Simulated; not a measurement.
# Se4N4C4Ca2, a composed functional: a self-consistent calculation at fixed positions

Program: an electronic-structure code (development build), plane waves with its own PAW datasets. The cell is a known structure type with other elements put in, at an estimated volume. It was generated, and needn't be a real material.

## Input

Lengths are in Å, energies in eV and positions fractional. Keys for the starting density, mixing and convergence are left out.

```yaml
crystal:
  lattice:
    - [4.905184, 3.276583, 0.0]
    - [4.905184, -3.276583, 0.0]
    - [0.114915, 0.0, -8.029149]
  atoms:
    - { symbol: Se, position: [0.7378, 0.8571, 0.32446] }
    - { symbol: Se, position: [0.1429, 0.2622, 0.17554] }
    - { symbol: Se, position: [0.2622, 0.1429, 0.67554] }
    - { symbol: Se, position: [0.8571, 0.7378, 0.82446] }
    - { symbol: "N", position: [0.7714, 0.3418, 0.5504] }
    - { symbol: "N", position: [0.6582, 0.2286, 0.9496] }
    - { symbol: "N", position: [0.2286, 0.6582, 0.4496] }
    - { symbol: "N", position: [0.3418, 0.7714, 0.0504] }
    - { symbol: C, position: [0.9764, 0.256, 0.6015] }
    - { symbol: C, position: [0.744, 0.0236, 0.8985] }
    - { symbol: C, position: [0.0236, 0.744, 0.3985] }
    - { symbol: C, position: [0.256, 0.9764, 0.1015] }
    - { symbol: Ca, position: [0.59235, 0.40765, 0.25] }
    - { symbol: Ca, position: [0.40765, 0.59235, 0.75] }
kpoints:
  mp_grid: { grid: [4, 4, 3], shift: [0.0, 0.0, 0.0] }
magnetization:
  spin_polarized: false
scf:
  occupations: { method: fermi_dirac }
  lower_state_search: "off"
hamiltonian:
  pseudopotentials: { kind: paw }
  xc:
    exchange: { pbe: { weight: 1.0, kappa: 0.784, mu: 0.1926 } }
    correlation: pbe
basis:
  ecutwfc: 420
```

## Result

- Free energy: -27968.2558 eV per cell, -1997.7326 eV per atom (its zero depends on the PAW datasets)
- Energy extrapolated to zero smearing: -27968.2558 eV per cell
- Valence electrons: 120
- k-points at the start of the run: 17
- Spin: not polarised

Electrons near each atom are the smooth valence density's integral over a sphere (radii in Å: Se 1.40, N 1.02, C 1.06, Ca 1.40). The spheres may overlap, only waves up to 11 Å⁻¹ are summed, and the values aren't ionic charges.

| Atom | Electrons |
|---|---|
| Se 1 | 15.52 |
| Se 2 | 15.52 |
| Se 3 | 15.52 |
| Se 4 | 15.52 |
| N 5 | 5.28 |
| N 6 | 5.28 |
| N 7 | 5.28 |
| N 8 | 5.28 |
| C 9 | 4.84 |
| C 10 | 4.84 |
| C 11 | 4.84 |
| C 12 | 4.84 |
| Ca 13 | 8.35 |
| Ca 14 | 8.35 |

Long-wave Fourier components of the smooth valence density, as its integral over the cell times exp(-iG·r), in electrons:

| h k l | d, Å | Re | Im |
|---|---|---|---|
| 0 1 0 | 5.449 | 4.67 | 0.00 |
| 1 0 0 | 5.449 | 4.67 | 0.00 |
| 1 1 0 | 4.905 | -15.3 | 0.00 |
| 0 1 1 | 4.526 | -2.09 | 0.00 |
| 1 0 1 | 4.526 | 2.09 | 0.00 |
| 0 1 -1 | 4.492 | 6.15 | 0.00 |
| 1 0 -1 | 4.492 | -6.15 | 0.00 |
| 0 0 2 | 4.015 | -27.1 | 0.00 |
| 1 -1 0 | 3.277 | 23.7 | 0.00 |
| 0 1 2 | 3.244 | -34.6 | 0.00 |
| 1 0 2 | 3.244 | -34.6 | 0.00 |
| 0 1 -2 | 3.220 | 37.0 | 0.00 |
| 1 0 -2 | 3.220 | 37.0 | 0.00 |
| 1 1 2 | 3.129 | -15.1 | 0.00 |

This state isn't known to be the ground state.
